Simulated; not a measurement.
# NiRh3N, BLYP: a self-consistent calculation at fixed positions

Program: an electronic-structure code (development build), plane waves with its own PAW datasets. The cell is a known structure type with other elements put in, at an estimated volume. It was generated, and needn't be a real material.

## Input

Lengths are in Å, energies in eV and positions fractional. Keys for the starting density, mixing and convergence are left out.

```yaml
crystal:
  lattice:
    - [3.86277716, 0.0, 0.0]
    - [0.0, 3.86277716, 0.0]
    - [0.0, 0.0, 3.86277716]
  atoms:
    - { symbol: Ni, position: [0.0, 0.0, 0.0] }
    - { symbol: Rh, position: [0.0, 0.5, 0.5] }
    - { symbol: Rh, position: [0.5, 0.0, 0.5] }
    - { symbol: Rh, position: [0.5, 0.5, 0.0] }
    - { symbol: "N", position: [0.5, 0.5, 0.5] }
kpoints:
  mp_grid: { grid: [5, 5, 5], shift: [0.5, 0.5, 0.5] }
magnetization:
  spin_polarized: false
scf:
  occupations: { method: fermi_dirac }
  lower_state_search: "off"
hamiltonian:
  pseudopotentials: { kind: paw }
  xc: blyp
basis:
  ecutwfc: 420
```

## Result

- Free energy: -25482.4587 eV per cell, -5096.4917 eV per atom (its zero depends on the PAW datasets)
- Energy extrapolated to zero smearing: -25482.3235 eV per cell
- Valence electrons: 74
- k-points at the start of the run: 10
- Spin: not polarised

Electrons near each atom are the smooth valence density's integral over a sphere (radii in Å: Ni 1.38, Rh 1.40, N 1.02). The spheres may overlap, only waves up to 11 Å⁻¹ are summed, and the values aren't ionic charges.

| Atom | Electrons |
|---|---|
| Ni 1 | 17.64 |
| Rh 2 | 16.88 |
| Rh 3 | 16.88 |
| Rh 4 | 16.88 |
| N 5 | 5.55 |

Long-wave Fourier components of the smooth valence density, as its integral over the cell times exp(-iG·r), in electrons:

| h k l | d, Å | Re | Im |
|---|---|---|---|
| 0 0 1 | 3.863 | -1.39 | 0.00 |
| 0 1 0 | 3.863 | -1.39 | 0.00 |
| 1 0 0 | 3.863 | -1.39 | 0.00 |
| 0 1 1 | 2.731 | 6.13 | 0.00 |
| 0 1 -1 | 2.731 | 6.13 | 0.00 |
| 1 0 1 | 2.731 | 6.13 | 0.00 |
| 1 0 -1 | 2.731 | 6.13 | 0.00 |
| 1 1 0 | 2.731 | 6.13 | 0.00 |
| 1 -1 0 | 2.731 | 6.13 | 0.00 |
| 1 1 1 | 2.230 | 32.4 | 0.00 |
| 1 1 -1 | 2.230 | 32.4 | 0.00 |
| 1 -1 1 | 2.230 | 32.4 | 0.00 |
| 1 -1 -1 | 2.230 | 32.4 | 0.00 |
| 0 0 2 | 1.931 | 31.2 | 0.00 |

This state isn't known to be the ground state.
